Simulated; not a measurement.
# C2Se2Ho2, r2SCAN +U: a self-consistent calculation at fixed positions

Program: an electronic-structure code (development build), plane waves with its own PAW datasets. The cell is a known structure type with other elements put in, at an estimated volume. It was generated, and needn't be a real material.

## Input

Lengths are in Å, energies in eV and positions fractional. Keys for the starting density, mixing and convergence are left out.

```yaml
crystal:
  lattice:
    - [3.82999925, 0.0, 0.0]
    - [0.0, 3.82999925, 0.0]
    - [0.0, 0.0, 6.9372963]
  atoms:
    - { symbol: C, position: [0.75, 0.25, 0.0] }
    - { symbol: C, position: [0.25, 0.75, 0.0] }
    - { symbol: Se, position: [0.25, 0.25, 0.6448] }
    - { symbol: Se, position: [0.75, 0.75, 0.3552] }
    - { symbol: Ho, position: [0.25, 0.25, 0.22861], spin: 4.0 }
    - { symbol: Ho, position: [0.75, 0.75, 0.77139], spin: 4.0 }
kpoints:
  mp_grid: { grid: [5, 5, 3], shift: [0.5, 0.5, 0.0] }
magnetization:
  spin_polarized: true
scf:
  occupations: { method: fermi_dirac }
hamiltonian:
  pseudopotentials: { kind: paw }
  xc: r2scan
  hubbard:
    projectors: all-electron-ortho-atomic
    sites: [{ species: Ho, l: f, u_eff: 3.29 }]
basis:
  ecutwfc: 500
```

## Result

- Free energy: -34123.5459 eV per cell, -5687.2576 eV per atom (its zero depends on the PAW datasets)
- Energy extrapolated to zero smearing: -34123.5337 eV per cell
- Valence electrons: 82
- k-points at the start of the run: 38 (the crystal's symmetry wasn't imposed)
- Spin: collinear
- Total spin moment of the cell: about 8.0 μB

Electrons near each atom are the smooth valence density's integral over a sphere (radii in Å: C 1.06, Se 1.40, Ho 1.40). The spheres may overlap, only waves up to 11 Å⁻¹ are summed, and the values aren't ionic charges. The spin moments are the program's own, from other spheres that don't overlap.

| Atom | Electrons | Spin moment, μB |
|---|---|---|
| C 1 | 3.36 | 1.16 |
| C 2 | 3.36 | -1.18 |
| Se 3 | 15.22 | -0.02 |
| Se 4 | 15.22 | -0.02 |
| Ho 5 | 18.90 | 3.99 |
| Ho 6 | 18.90 | 3.99 |

Long-wave Fourier components of the smooth valence density, as its integral over the cell times exp(-iG·r), in electrons:

| h k l | d, Å | Re | Im |
|---|---|---|---|
| 0 0 1 | 6.937 | -5.84 | 0.00 |
| 0 0 2 | 3.469 | -28.9 | 0.00 |
| 0 1 1 | 3.353 | -10.0 | 0.00 |
| 0 1 -1 | 3.353 | 10.0 | 0.00 |
| 1 0 1 | 3.353 | -10.0 | 0.00 |
| 1 0 -1 | 3.353 | 10.0 | 0.00 |
| 1 1 0 | 2.708 | -41.1 | 0.00 |
| 1 -1 0 | 2.708 | 41.1 | 0.00 |
| 0 1 2 | 2.571 | -25.3 | 0.00 |
| 0 1 -2 | 2.571 | 25.3 | 0.00 |
| 1 0 2 | 2.571 | -25.3 | 0.00 |
| 1 0 -2 | 2.571 | 25.3 | 0.00 |
| 1 1 1 | 2.523 | 12.3 | 0.00 |
| 1 1 -1 | 2.523 | 12.3 | 0.00 |

This state isn't known to be the ground state. An open f shell has many self-consistent states, and a run often ends in a higher one.
